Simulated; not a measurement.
# O6Na3K2B2, PBE: a self-consistent calculation at fixed positions

Program: an electronic-structure code (development build), plane waves with its own PAW datasets. The cell is a crystal's, with a point defect. It was generated, and needn't be a real material.

## Input

Lengths are in Å, energies in eV and positions fractional. Keys for the starting density, mixing and convergence are left out.

```yaml
crystal:
  lattice:
    - [5.929309, -0.01711, -0.057612]
    - [-0.015872, 5.571029, -0.012911]
    - [-0.053118, -0.012833, 5.50291]
  atoms:
    - { symbol: O, position: [0.255554, 0.756849, 0.036989] }
    - { symbol: O, position: [0.746021, 0.267271, 0.968158] }
    - { symbol: Na, position: [0.491763, 0.756072, 0.372484] }
    - { symbol: Na, position: [0.031259, 0.751863, 0.369575] }
    - { symbol: Na, position: [0.9922, 0.24965, 0.620979] }
    - { symbol: O, position: [0.249997, 0.96306, 0.659518] }
    - { symbol: O, position: [0.254555, 0.542352, 0.656293] }
    - { symbol: O, position: [0.751649, 0.027182, 0.341207] }
    - { symbol: O, position: [0.75187, 0.466557, 0.347341] }
    - { symbol: K, position: [0.736913, 0.756249, 0.911468] }
    - { symbol: K, position: [0.249221, 0.246976, 0.087154] }
    - { symbol: B, position: [0.248403, 0.740212, 0.803076] }
    - { symbol: B, position: [0.749785, 0.240921, 0.197243] }
kpoints:
  mp_grid: { grid: [3, 3, 3], shift: [0.5, 0.5, 0.5] }
magnetization:
  spin_polarized: false
scf:
  occupations: { method: fermi_dirac }
  lower_state_search: "off"
hamiltonian:
  pseudopotentials: { kind: paw }
  xc: pbe
total_charge: -2
basis:
  ecutwfc: 420
```

## Result

- Free energy: -11247.6818 eV per cell, -865.2063 eV per atom (its zero depends on the PAW datasets)
- Energy extrapolated to zero smearing: -11247.6419 eV per cell
- Valence electrons: 89
- k-points at the start of the run: 14
- Spin: not polarised

Electrons near each atom are the smooth valence density's integral over a sphere (radii in Å: O 0.95, Na 1.40, K 1.40, B 1.15). The spheres may overlap, only waves up to 11 Å⁻¹ are summed, and the values aren't ionic charges.

| Atom | Electrons |
|---|---|
| O 1 | 5.96 |
| O 2 | 5.95 |
| Na 3 | 8.64 |
| Na 4 | 8.65 |
| Na 5 | 8.58 |
| O 6 | 5.80 |
| O 7 | 5.88 |
| O 8 | 5.83 |
| O 9 | 5.78 |
| K 10 | 7.94 |
| K 11 | 7.93 |
| B 12 | 5.58 |
| B 13 | 5.32 |

Long-wave Fourier components of the smooth valence density, as its integral over the cell times exp(-iG·r), in electrons:

| h k l | d, Å | Re | Im |
|---|---|---|---|
| 1 0 0 | 5.928 | 6.97 | -1.58 |
| 0 1 0 | 5.571 | 0.55 | 8.59 |
| 0 0 1 | 5.502 | -4.58 | -6.03 |
| 1 0 -1 | 4.072 | -16.5 | -3.71 |
| 1 -1 0 | 4.072 | -8.36 | 7.54 |
| 1 1 0 | 4.048 | 8.24 | -8.64 |
| 1 0 1 | 3.994 | 4.74 | 5.43 |
| 0 1 -1 | 3.924 | -4.73 | -4.56 |
| 0 1 1 | 3.905 | 4.57 | -5.65 |
| 1 -1 -1 | 3.288 | 7.54 | -6.12 |
| 1 1 -1 | 3.287 | -7.62 | 4.72 |
| 1 -1 1 | 3.258 | -2.02 | -4.21 |
| 1 1 1 | 3.235 | 2.26 | 3.82 |
| 2 0 0 | 2.964 | -20.1 | -1.54 |

This state isn't known to be the ground state.
